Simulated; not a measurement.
# GePd, r2SCAN: a self-consistent calculation at fixed positions

Program: an electronic-structure code (development build), plane waves with its own PAW datasets. The cell is a known structure type with other elements put in, at an estimated volume. It was generated, and needn't be a real material.

## Input

Lengths are in Å, energies in eV and positions fractional. Keys for the starting density, mixing and convergence are left out.

```yaml
crystal:
  lattice:
    - [3.053814, 0.0, 0.0]
    - [0.0, 3.053814, 0.0]
    - [0.0, 0.0, 3.053814]
  atoms:
    - { symbol: Ge, position: [0.0, 0.0, 0.0] }
    - { symbol: Pd, position: [0.5, 0.5, 0.5] }
kpoints:
  mp_grid: { grid: [6, 6, 6], shift: [0.0, 0.0, 0.0] }
magnetization:
  spin_polarized: false
scf:
  occupations: { method: fermi_dirac }
  lower_state_search: "off"
hamiltonian:
  pseudopotentials: { kind: paw }
  xc: r2scan
basis:
  ecutwfc: 500
```

## Result

- Free energy: -11288.8430 eV per cell, -5644.4215 eV per atom (its zero depends on the PAW datasets)
- Energy extrapolated to zero smearing: -11288.8277 eV per cell
- Valence electrons: 32
- k-points at the start of the run: 20
- Spin: not polarised

Electrons near each atom are the smooth valence density's integral over a sphere (radii in Å: Ge 1.40, Pd 1.40). The spheres may overlap, only waves up to 11 Å⁻¹ are summed, and the values aren't ionic charges.

| Atom | Electrons |
|---|---|
| Ge 1 | 13.05 |
| Pd 2 | 17.66 |

Long-wave Fourier components of the smooth valence density, as its integral over the cell times exp(-iG·r), in electrons:

| h k l | d, Å | Re | Im |
|---|---|---|---|
| 0 0 1 | 3.054 | -2.10 | 0.00 |
| 0 1 0 | 3.054 | -2.10 | 0.00 |
| 1 0 0 | 3.054 | -2.10 | 0.00 |
| 0 1 1 | 2.159 | 16.0 | 0.00 |
| 0 1 -1 | 2.159 | 16.0 | 0.00 |
| 1 0 1 | 2.159 | 16.0 | 0.00 |
| 1 0 -1 | 2.159 | 16.0 | 0.00 |
| 1 1 0 | 2.159 | 16.0 | 0.00 |
| 1 -1 0 | 2.159 | 16.0 | 0.00 |
| 1 1 1 | 1.763 | 0.56 | 0.00 |
| 1 1 -1 | 1.763 | 0.56 | 0.00 |
| 1 -1 1 | 1.763 | 0.56 | 0.00 |
| 1 -1 -1 | 1.763 | 0.56 | 0.00 |
| 0 0 2 | 1.527 | 10.1 | 0.00 |

This state isn't known to be the ground state.
